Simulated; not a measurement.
# Zr6Cl4Ge6, r2SCAN: a self-consistent calculation at fixed positions

Program: an electronic-structure code (development build), plane waves with its own PAW datasets. The cell is a known structure type with other elements put in, then strained and with its atoms displaced. It was generated, and needn't be a real material.

## Input

Lengths are in Å, energies in eV and positions fractional. Keys for the starting density, mixing and convergence are left out.

```yaml
crystal:
  lattice:
    - [-0.024168, 3.842938, 0.011905]
    - [8.054262, -1.972221, -0.043253]
    - [1.41732, -0.038112, -9.532979]
  atoms:
    - { symbol: Zr, position: [0.393457, 0.767454, 0.486456] }
    - { symbol: Zr, position: [0.597327, 0.237422, 0.511569] }
    - { symbol: Zr, position: [0.687961, 0.370877, 0.851674] }
    - { symbol: Zr, position: [0.327986, 0.62304, 0.146259] }
    - { symbol: Zr, position: [0.464111, 0.930169, 0.823526] }
    - { symbol: Zr, position: [0.555702, 0.068754, 0.172903] }
    - { symbol: Cl, position: [0.786245, 0.557062, 0.603967] }
    - { symbol: Cl, position: [0.199807, 0.450188, 0.395837] }
    - { symbol: Ge, position: [0.083328, 0.152216, 0.957606] }
    - { symbol: Ge, position: [0.910416, 0.840141, 0.050462] }
    - { symbol: Cl, position: [0.277751, 0.595898, 0.879277] }
    - { symbol: Cl, position: [0.696673, 0.392415, 0.126399] }
    - { symbol: Ge, position: [0.980719, 0.964907, 0.616195] }
    - { symbol: Ge, position: [0.028659, 0.042826, 0.38488] }
    - { symbol: Ge, position: [0.076313, 0.187048, 0.718297] }
    - { symbol: Ge, position: [0.902907, 0.797842, 0.292998] }
kpoints:
  mp_grid: { grid: [5, 3, 2], shift: [0.5, 0.0, 0.5] }
magnetization:
  spin_polarized: false
scf:
  occupations: { method: fermi_dirac, width: 0.0754 }
  lower_state_search: "off"
hamiltonian:
  pseudopotentials: { kind: paw }
  xc: r2scan
basis:
  ecutwfc: 500
```

## Result

- Free energy: -55334.6436 eV per cell, -3458.4152 eV per atom (its zero depends on the PAW datasets)
- Energy extrapolated to zero smearing: -55334.5835 eV per cell
- Valence electrons: 184
- k-points at the start of the run: 15
- Spin: not polarised

Electrons near each atom are the smooth valence density's integral over a sphere (radii in Å: Zr 1.40, Cl 1.28, Ge 1.40). The spheres may overlap, only waves up to 11 Å⁻¹ are summed, and the values aren't ionic charges.

| Atom | Electrons |
|---|---|
| Zr 1 | 10.05 |
| Zr 2 | 10.01 |
| Zr 3 | 10.10 |
| Zr 4 | 10.12 |
| Zr 5 | 10.01 |
| Zr 6 | 10.02 |
| Cl 7 | 6.37 |
| Cl 8 | 6.38 |
| Ge 9 | 13.46 |
| Ge 10 | 13.44 |
| Cl 11 | 6.38 |
| Cl 12 | 6.38 |
| Ge 13 | 13.67 |
| Ge 14 | 13.54 |
| Ge 15 | 13.69 |
| Ge 16 | 13.57 |

Long-wave Fourier components of the smooth valence density, as its integral over the cell times exp(-iG·r), in electrons:

| h k l | d, Å | Re | Im |
|---|---|---|---|
| 0 0 1 | 9.526 | -0.29 | -0.47 |
| 0 1 0 | 7.949 | 33.6 | -0.19 |
| 0 1 1 | 6.617 | 16.6 | 0.57 |
| 0 1 -1 | 5.693 | -29.4 | -2.04 |
| 0 0 2 | 4.763 | 6.44 | 0.39 |
| 0 1 2 | 4.390 | 6.37 | -0.34 |
| 0 2 0 | 3.974 | -1.61 | -2.62 |
| 0 2 1 | 3.883 | -3.49 | 1.64 |
| 0 1 -2 | 3.837 | -6.33 | 0.79 |
| 1 -1 0 | 3.745 | 26.0 | 0.89 |
| 1 0 0 | 3.725 | 26.6 | 1.73 |
| 1 -1 -1 | 3.536 | 1.31 | 2.48 |
| 1 0 1 | 3.505 | 0.99 | 1.75 |
| 0 2 -1 | 3.485 | -4.19 | -2.05 |

This state isn't known to be the ground state.
